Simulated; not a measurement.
# LuAu, r2SCAN: a self-consistent calculation at fixed positions

Program: an electronic-structure code (development build), plane waves with its own PAW datasets. The system is an isolated atom, molecule or cluster in a periodic box.

## Input

Lengths are in Å, energies in eV and positions fractional. Keys for the starting density, mixing and convergence are left out.

```yaml
crystal:
  lattice:
    - [12.979258, 0.0, 0.0]
    - [0.0, 14.759843, 0.0]
    - [0.0, 0.0, 12.53006]
  atoms:
    - { symbol: Lu, position: [0.401988126, 0.366551535, 0.427034498], spin: 1.0 }
    - { symbol: Au, position: [0.598011874, 0.633448465, 0.572965502], spin: 1.0 }
kpoints:
  mp_grid: { grid: [1, 1, 1], shift: [0.0, 0.0, 0.0] }
magnetization:
  spin_polarized: true
scf:
  occupations: { method: gaussian, width: 0.0783 }
hamiltonian:
  pseudopotentials: { kind: paw }
  xc: r2scan
basis:
  ecutwfc: 500
```

## Result

- Free energy: -27900.1757 eV per cell, -13950.0879 eV per atom (its zero depends on the PAW datasets)
- Energy extrapolated to zero smearing: -27900.1751 eV per cell
- Valence electrons: 44
- k-points at the start of the run: 1
- Spin: collinear
- Total spin moment of the cell: about 0.0 μB

Electrons near each atom are the smooth valence density's integral over a sphere (radii in Å: Lu 1.40, Au 1.40). The spheres may overlap, only waves up to 11 Å⁻¹ are summed, and the values aren't ionic charges. The spin moments are the program's own, from other spheres that don't overlap.

| Atom | Electrons | Spin moment, μB |
|---|---|---|
| Lu 1 | 22.58 | 0.49 |
| Au 2 | 17.66 | -0.47 |

Long-wave Fourier components of the smooth valence density, as its integral over the cell times exp(-iG·r), in electrons:

| h k l | d, Å | Re | Im |
|---|---|---|---|
| 0 1 0 | 14.760 | -28.8 | -3.86 |
| 1 0 0 | 12.979 | -34.9 | -2.99 |
| 0 0 1 | 12.530 | -38.3 | -2.29 |
| 1 1 0 | 9.747 | 4.90 | 5.07 |
| 1 -1 0 | 9.747 | 40.8 | -1.15 |
| 0 1 1 | 9.552 | 11.3 | 4.92 |
| 0 1 -1 | 9.552 | 38.8 | 1.91 |
| 1 0 1 | 9.015 | 19.8 | 4.51 |
| 1 0 -1 | 9.015 | 41.0 | 0.80 |
| 1 1 1 | 7.693 | 13.6 | -4.74 |
| 1 1 -1 | 7.693 | -22.1 | -4.28 |
| 1 -1 1 | 7.693 | -39.6 | -1.20 |
| 1 -1 -1 | 7.693 | -31.6 | 3.23 |
| 0 2 0 | 7.380 | -4.25 | 5.05 |

This state isn't known to be the ground state.
